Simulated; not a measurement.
# Se2Na2Cu2, a composed functional: a self-consistent calculation at fixed positions

Program: an electronic-structure code (development build), plane waves with its own PAW datasets. The cell is strained, with displaced atoms. It was generated, and needn't be a real material.

## Input

Lengths are in Å, energies in eV and positions fractional. Keys for the starting density, mixing and convergence are left out.

```yaml
crystal:
  lattice:
    - [4.160905, -0.018492, 0.02671]
    - [-0.018492, 4.13877, 0.006881]
    - [0.04443, 0.011446, 6.573043]
  atoms:
    - { symbol: Se, position: [0.260187, 0.252447, 0.721551] }
    - { symbol: Se, position: [0.798972, 0.777009, 0.290101] }
    - { symbol: Na, position: [0.275496, 0.235835, 0.16695] }
    - { symbol: Na, position: [0.751691, 0.800241, 0.856404] }
    - { symbol: Cu, position: [0.675548, 0.279407, 0.51121], spin: 1.0 }
    - { symbol: Cu, position: [0.236695, 0.754624, 0.491063], spin: 1.0 }
kpoints:
  mp_grid: { grid: [3, 3, 2], shift: [0, 0, 0] }
magnetization:
  spin_polarized: true
scf:
  occupations: { method: fermi_dirac }
hamiltonian:
  pseudopotentials: { kind: paw }
  xc: { exchange: pbe, correlation: pbe, exx: { coeff: 0.447 } }
basis:
  ecutwfc: 420
```

## Result

The hybrid ran on the mesh above. Its free energy and density were then corrected to a 4×4×3 mesh, by adding the change that a PBE run showed between the two meshes.

- Free energy: -27169.4582 eV per cell, -4528.2430 eV per atom (its zero depends on the PAW datasets)
- Valence electrons: 88
- k-points at the start of the run: 10
- Spin: collinear, with every site's spin moment under 0.01 μB

Electrons near each atom are the smooth valence density's integral over a sphere (radii in Å: Se 1.40, Na 1.40, Cu 1.40). The spheres may overlap, only waves up to 11 Å⁻¹ are summed, and the values aren't ionic charges.

| Atom | Electrons |
|---|---|
| Se 1 | 15.27 |
| Se 2 | 15.24 |
| Na 3 | 8.30 |
| Na 4 | 8.28 |
| Cu 5 | 18.70 |
| Cu 6 | 18.68 |

Long-wave Fourier components of the smooth valence density, as the integral over the cell of the density times exp(-iG·r), in electrons:

| h k l | d, Å | Re | Im |
|---|---|---|---|
| 0 0 1 | 6.573 | -32.7 | -0.18 |
| 1 0 0 | 4.160 | -4.04 | -2.21 |
| 0 1 0 | 4.139 | 2.43 | -0.25 |
| 1 0 1 | 3.537 | 14.0 | -2.01 |
| 0 1 1 | 3.508 | 17.5 | -1.63 |
| 0 1 -1 | 3.497 | -10.3 | 0.76 |
| 1 0 -1 | 3.495 | -4.97 | 5.65 |
| 0 0 2 | 3.286 | 4.05 | 1.87 |
| 1 -1 0 | 2.947 | 8.17 | -12.2 |
| 1 1 0 | 2.921 | -4.62 | 13.3 |
| 1 -1 1 | 2.696 | 24.3 | 10.5 |
| 1 -1 -1 | 2.683 | 30.6 | 11.2 |
| 1 1 1 | 2.681 | -27.8 | -4.74 |
| 1 1 -1 | 2.658 | -32.2 | -4.15 |

This state isn't known to be the ground state.
